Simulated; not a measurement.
# O2AsH3, a composed functional: a self-consistent calculation at fixed positions

Program: an electronic-structure code (development build), plane waves with its own PAW datasets. The system is an isolated atom, molecule or cluster in a periodic box.

## Input

Lengths are in Å, energies in eV and positions fractional. Keys for the starting density, mixing and convergence are left out.

```yaml
crystal:
  lattice:
    - [12.442349, 0.0, 0.0]
    - [0.0, 13.835775, 0.0]
    - [0.0, 0.0, 13.309618]
  atoms:
    - { symbol: O, position: [0.542277027, 0.580049484, 0.406417325] }
    - { symbol: As, position: [0.565254193, 0.530114326, 0.536149816] }
    - { symbol: O, position: [0.434745807, 0.451684806, 0.541137951] }
    - { symbol: H, position: [0.468461848, 0.606932899, 0.411982195] }
    - { symbol: H, position: [0.544124323, 0.609038234, 0.593582675] }
    - { symbol: H, position: [0.448595718, 0.390961766, 0.532086631] }
kpoints:
  mp_grid: { grid: [1, 1, 1], shift: [0.0, 0.0, 0.0] }
magnetization:
  spin_polarized: false
scf:
  occupations: { method: fixed }
  lower_state_search: "off"
hamiltonian:
  pseudopotentials: { kind: paw }
  xc:
    exchange: { pbe: { weight: 1.0, kappa: 1.179, mu: 0.2782 } }
    correlation: pbe
basis:
  ecutwfc: 420
```

## Result

- Free energy: -6083.6490 eV per cell, -1013.9415 eV per atom (its zero depends on the PAW datasets)
- Valence electrons: 30
- k-points at the start of the run: 1
- Spin: not polarised

Electrons near each atom are the smooth valence density's integral over a sphere (radii in Å: O 0.95, As 1.40, H 0.66). The spheres may overlap, only waves up to 11 Å⁻¹ are summed, and the values aren't ionic charges.

| Atom | Electrons |
|---|---|
| O 1 | 5.78 |
| As 2 | 14.53 |
| O 3 | 5.89 |
| H 4 | 0.99 |
| H 5 | 0.85 |
| H 6 | 1.36 |

Long-wave Fourier components of the smooth valence density, as its integral over the cell times exp(-iG·r), in electrons:

| h k l | d, Å | Re | Im |
|---|---|---|---|
| 0 1 0 | 13.836 | -27.5 | 4.41 |
| 0 0 1 | 13.310 | -27.4 | 1.65 |
| 1 0 0 | 12.442 | -27.2 | 4.75 |
| 0 1 1 | 9.592 | 26.8 | -5.49 |
| 0 1 -1 | 9.592 | 23.7 | -1.81 |
| 1 1 0 | 9.252 | 22.2 | -8.61 |
| 1 -1 0 | 9.252 | 27.7 | -0.33 |
| 1 0 1 | 9.089 | 24.9 | -5.58 |
| 1 0 -1 | 9.089 | 24.7 | -3.00 |
| 1 1 1 | 7.597 | -21.8 | 8.84 |
| 1 1 -1 | 7.597 | -18.8 | 6.14 |
| 1 -1 1 | 7.597 | -23.9 | 2.24 |
| 1 -1 -1 | 7.597 | -26.8 | -0.98 |
| 0 2 0 | 6.918 | 21.2 | -7.36 |

This state isn't known to be the ground state.
